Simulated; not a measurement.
# Li2Pr2, PBE: a self-consistent calculation at fixed positions

Program: an electronic-structure code (development build), plane waves with its own PAW datasets. The cell is a known structure type with other elements put in, at an estimated volume. It was generated, and needn't be a real material.

## Input

Lengths are in Å, energies in eV and positions fractional. Keys for the starting density, mixing and convergence are left out.

```yaml
crystal:
  lattice:
    - [0.0, 3.69608186, 3.69608186]
    - [3.69608186, 0.0, 3.69608186]
    - [3.69608186, 3.69608186, 0.0]
  atoms:
    - { symbol: Li, position: [0.0, 0.0, 0.0] }
    - { symbol: Li, position: [0.25, 0.25, 0.25] }
    - { symbol: Pr, position: [0.5, 0.5, 0.5] }
    - { symbol: Pr, position: [0.75, 0.75, 0.75] }
kpoints:
  mp_grid: { grid: [4, 4, 4], shift: [0.0, 0.0, 0.0] }
magnetization:
  spin_polarized: true
scf:
  occupations: { method: fermi_dirac, width: 0.0487 }
hamiltonian:
  pseudopotentials: { kind: paw }
  xc: pbe
basis:
  ecutwfc: 420
```

## Result

- Free energy: -14277.8299 eV per cell, -3569.4575 eV per atom (its zero depends on the PAW datasets)
- Energy extrapolated to zero smearing: -14277.8015 eV per cell
- Valence electrons: 32
- k-points at the start of the run: 8
- Spin: collinear
- Total spin moment of the cell: about 5.2 μB

Electrons near each atom are the smooth valence density's integral over a sphere (radii in Å: Li 1.40, Pr 1.40). The spheres may overlap, only waves up to 11 Å⁻¹ are summed, and the values aren't ionic charges. The spin moments are the program's own, from other spheres that don't overlap.

| Atom | Electrons | Spin moment, μB |
|---|---|---|
| Li 1 | 2.64 | -0.01 |
| Li 2 | 2.64 | -0.01 |
| Pr 3 | 10.59 | 2.39 |
| Pr 4 | 10.59 | 2.39 |

Long-wave Fourier components of the smooth valence density, as its integral over the cell times exp(-iG·r), in electrons:

| h k l | d, Å | Re | Im |
|---|---|---|---|
| 0 0 1 | 4.268 | -5.98 | 5.98 |
| 0 1 0 | 4.268 | -5.98 | 5.98 |
| 1 0 0 | 4.268 | -5.98 | 5.98 |
| 1 1 1 | 4.268 | -5.98 | -5.98 |
| 0 1 -1 | 2.614 | 12.4 | 0.00 |
| 1 0 -1 | 2.614 | 12.4 | 0.00 |
| 1 1 2 | 2.614 | 12.4 | 0.00 |
| 1 2 1 | 2.614 | 12.4 | 0.00 |
| 1 -1 0 | 2.614 | 12.4 | 0.00 |
| 2 1 1 | 2.614 | 12.4 | 0.00 |
| 0 1 2 | 2.229 | -1.76 | -1.76 |
| 0 2 1 | 2.229 | -1.76 | -1.76 |
| 1 0 2 | 2.229 | -1.76 | -1.76 |
| 1 2 2 | 2.229 | -1.76 | 1.76 |

This state isn't known to be the ground state. An open f shell has many self-consistent states, and a run often ends in a higher one.
